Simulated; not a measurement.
# Fe4Sb4, PBE: a self-consistent calculation at fixed positions

Program: an electronic-structure code (development build), plane waves with its own PAW datasets. The cell is a known structure type with other elements put in, at an estimated volume. It was generated, and needn't be a real material.

## Input

Lengths are in Å, energies in eV and positions fractional. Keys for the starting density, mixing and convergence are left out.

```yaml
crystal:
  lattice:
    - [5.78937452, 0.0, 0.0]
    - [0.0, 6.41278514, 0.0]
    - [0.0, 0.0, 3.58764353]
  atoms:
    - { symbol: Fe, position: [0.0033, 0.1993, 0.25], spin: 4, spin_axis: [0.54086, -0.26091, 0.79962] }
    - { symbol: Fe, position: [0.9967, 0.8007, 0.75], spin: 4, spin_axis: [0.18521, 0.2669, -0.94576] }
    - { symbol: Fe, position: [0.5033, 0.3007, 0.25], spin: 4, spin_axis: [0.43493, 0.02842, 0.90001] }
    - { symbol: Fe, position: [0.4967, 0.6993, 0.75], spin: 4, spin_axis: [-0.90317, 0.13233, 0.40838] }
    - { symbol: Sb, position: [0.1992, 0.5773, 0.25] }
    - { symbol: Sb, position: [0.8008, 0.4227, 0.75] }
    - { symbol: Sb, position: [0.6992, 0.9227, 0.25] }
    - { symbol: Sb, position: [0.3008, 0.0773, 0.75] }
kpoints:
  mp_grid: { grid: [3, 3, 5], shift: [0.0, 0.5, 0.5] }
magnetization:
  noncollinear: true
  spin_orbit: false
scf:
  occupations: { method: fermi_dirac }
hamiltonian:
  pseudopotentials: { kind: paw }
  xc: pbe
basis:
  ecutwfc: 420
```

## Result

- Free energy: -43859.2367 eV per cell, -5482.4046 eV per atom (its zero depends on the PAW datasets)
- Energy extrapolated to zero smearing: -43859.1722 eV per cell
- Valence electrons: 124
- k-points at the start of the run: 27
- Spin: spinor wavefunctions
- Total spin moment of the cell: about (0.0, 0.0, 0.0) μB

Electrons near each atom are the smooth valence density's integral over a sphere (radii in Å: Fe 1.40, Sb 1.40). The spheres may overlap, only waves up to 11 Å⁻¹ are summed, and the values aren't ionic charges. The spin moments are the program's own, under a smooth weight round each atom that overlaps its neighbours', so an atom can show some of a neighbour's spin and they needn't add up to the total.

| Atom | Electrons | Spin moment (x, y, z), μB |
|---|---|---|
| Fe 1 | 15.93 | -0.94, -0.29, 0.82 |
| Fe 2 | 15.93 | 0.94, 0.29, -0.82 |
| Fe 3 | 15.93 | 0.94, 0.29, -0.82 |
| Fe 4 | 15.93 | -0.94, -0.29, 0.82 |
| Sb 5 | 13.39 | 0.00, 0.00, 0.00 |
| Sb 6 | 13.39 | 0.00, 0.00, 0.00 |
| Sb 7 | 13.39 | 0.00, 0.00, 0.00 |
| Sb 8 | 13.39 | 0.00, 0.00, 0.00 |

Long-wave Fourier components of the smooth valence density, as the integral over the cell of the density times exp(-iG·r), in electrons:

| h k l | d, Å | Re | Im |
|---|---|---|---|
| 1 1 0 | 4.297 | 4.38 | 0.00 |
| 1 -1 0 | 4.297 | 4.38 | 0.00 |
| 0 2 0 | 3.206 | -17.2 | 0.00 |
| 0 1 1 | 3.131 | -27.6 | 0.00 |
| 0 1 -1 | 3.131 | 27.6 | 0.00 |
| 2 0 0 | 2.895 | 17.3 | 0.00 |
| 1 2 0 | 2.805 | -26.7 | 0.00 |
| 1 -2 0 | 2.805 | 26.7 | 0.00 |
| 1 1 1 | 2.754 | 27.3 | 0.00 |
| 1 1 -1 | 2.754 | -27.3 | 0.00 |
| 1 -1 1 | 2.754 | 27.3 | 0.00 |
| 1 -1 -1 | 2.754 | -27.3 | 0.00 |
| 2 1 0 | 2.638 | 7.20 | 0.00 |
| 2 -1 0 | 2.638 | -7.20 | 0.00 |

This state isn't known to be the ground state.
